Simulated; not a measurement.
# Si2Tb4, PBE: a self-consistent calculation at fixed positions

Program: an electronic-structure code (development build), plane waves with its own PAW datasets. The cell is a known structure type with other elements put in, then strained and with its atoms displaced. It was generated, and needn't be a real material.

## Input

Lengths are in Å, energies in eV and positions fractional. Keys for the starting density, mixing and convergence are left out.

```yaml
crystal:
  lattice:
    - [5.032116, 0.010022, 0.024856]
    - [-2.507379, 4.430127, -0.035631]
    - [0.031116, -0.033541, 6.492229]
  atoms:
    - { symbol: Si, position: [0.330514, 0.643809, 0.239955] }
    - { symbol: Si, position: [0.647841, 0.321268, 0.749381] }
    - { symbol: Tb, position: [0.357226, 0.700909, 0.748845] }
    - { symbol: Tb, position: [0.664112, 0.357705, 0.240653] }
    - { symbol: Tb, position: [0.036754, 0.032031, 0.990903] }
    - { symbol: Tb, position: [0.015883, 0.975213, 0.508305] }
kpoints:
  mp_grid: { grid: [4, 4, 3], shift: [0.5, 0.5, 0.0] }
magnetization:
  spin_polarized: false
scf:
  occupations: { method: fermi_dirac }
  lower_state_search: "off"
hamiltonian:
  pseudopotentials: { kind: paw }
  xc: pbe
basis:
  ecutwfc: 420
```

## Result

- Free energy: -41029.6679 eV per cell, -6838.2780 eV per atom (its zero depends on the PAW datasets)
- Energy extrapolated to zero smearing: -41028.1933 eV per cell
- Valence electrons: 84
- k-points at the start of the run: 24
- Spin: not polarised

Electrons near each atom are the smooth valence density's integral over a sphere (radii in Å: Si 1.40, Tb 1.40). The spheres may overlap, only waves up to 11 Å⁻¹ are summed, and the values aren't ionic charges.

| Atom | Electrons |
|---|---|
| Si 1 | 3.23 |
| Si 2 | 3.25 |
| Tb 3 | 17.00 |
| Tb 4 | 16.99 |
| Tb 5 | 16.97 |
| Tb 6 | 16.96 |

Long-wave Fourier components of the smooth valence density, as its integral over the cell times exp(-iG·r), in electrons:

| h k l | d, Å | Re | Im |
|---|---|---|---|
| 0 0 1 | 6.492 | 1.05 | 1.87 |
| 0 1 0 | 4.435 | 12.8 | 1.63 |
| 1 0 0 | 4.384 | 9.59 | -3.90 |
| 1 -1 0 | 4.369 | 13.6 | -5.64 |
| 0 1 -1 | 3.680 | 19.4 | -11.5 |
| 1 -1 1 | 3.648 | -19.9 | 0.76 |
| 0 1 1 | 3.644 | -20.6 | 0.76 |
| 1 0 1 | 3.639 | 18.3 | -1.34 |
| 1 0 -1 | 3.628 | -19.7 | -0.83 |
| 1 -1 -1 | 3.602 | 20.2 | 3.74 |
| 0 0 2 | 3.246 | -2.86 | -1.69 |
| 0 1 -2 | 2.632 | 31.1 | -3.22 |
| 1 -1 2 | 2.623 | 29.0 | -1.22 |
| 1 0 2 | 2.613 | 33.7 | -3.23 |

This state isn't known to be the ground state.
